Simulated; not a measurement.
# YGe2Rh2, PBE: a self-consistent calculation at fixed positions

Program: an electronic-structure code (development build), plane waves with its own PAW datasets. The cell matches entry 1538025 of the Crystallography Open Database, at 0.986 times its volume per atom.

## Input

Lengths are in Å, energies in eV and positions fractional. Keys for the starting density, mixing and convergence are left out.

```yaml
crystal:
  lattice:
    - [-2.04202545, 2.04202545, 5.07993023]
    - [2.04202545, -2.04202545, 5.07993023]
    - [2.04202545, 2.04202545, -5.07993023]
  atoms:
    - { symbol: "Y", position: [0.0, 0.0, 0.0] }
    - { symbol: Ge, position: [0.378, 0.378, 0.0] }
    - { symbol: Ge, position: [0.622, 0.622, 0.0] }
    - { symbol: Rh, position: [0.75, 0.25, 0.5] }
    - { symbol: Rh, position: [0.25, 0.75, 0.5] }
kpoints:
  mp_grid: { grid: [5, 5, 6], shift: [0.5, 0.5, 0.0] }
magnetization:
  spin_polarized: false
scf:
  occupations: { method: gaussian, width: 0.0326 }
hamiltonian:
  pseudopotentials: { kind: paw }
  xc: pbe
basis:
  ecutwfc: 420
```

## Result

- Free energy: -25248.7577 eV per cell, -5049.7515 eV per atom (its zero depends on the PAW datasets)
- Energy extrapolated to zero smearing: -25248.7567 eV per cell
- Valence electrons: 73
- k-points at the start of the run: 48
- Spin: not polarised

Electrons near each atom are the smooth valence density's integral over a sphere (radii in Å: Y 1.40, Ge 1.40, Rh 1.40). The spheres may overlap, only waves up to 11 Å⁻¹ are summed, and the values aren't ionic charges.

| Atom | Electrons |
|---|---|
| Y 1 | 8.89 |
| Ge 2 | 13.49 |
| Ge 3 | 13.49 |
| Rh 4 | 16.55 |
| Rh 5 | 16.55 |

Long-wave Fourier components of the smooth valence density, as its integral over the cell times exp(-iG·r), in electrons:

| h k l | d, Å | Re | Im |
|---|---|---|---|
| 1 1 -1 | 5.080 | -19.7 | 0.00 |
| 0 1 0 | 3.789 | -9.06 | 0.00 |
| 0 1 -1 | 3.789 | -9.06 | 0.00 |
| 1 0 0 | 3.789 | -9.06 | 0.00 |
| 1 0 -1 | 3.789 | -9.06 | 0.00 |
| 0 0 1 | 2.888 | 3.11 | 0.00 |
| 1 -1 0 | 2.888 | 3.11 | 0.00 |
| 2 1 -2 | 2.607 | 16.2 | 0.00 |
| 1 2 -2 | 2.607 | 16.2 | 0.00 |
| 1 2 -1 | 2.607 | 16.2 | 0.00 |
| 2 1 -1 | 2.607 | 16.2 | 0.00 |
| 2 2 -2 | 2.540 | 4.91 | 0.00 |
| 2 0 -1 | 2.510 | 22.8 | 0.00 |
| 0 2 -1 | 2.510 | 22.8 | 0.00 |

This state isn't known to be the ground state.
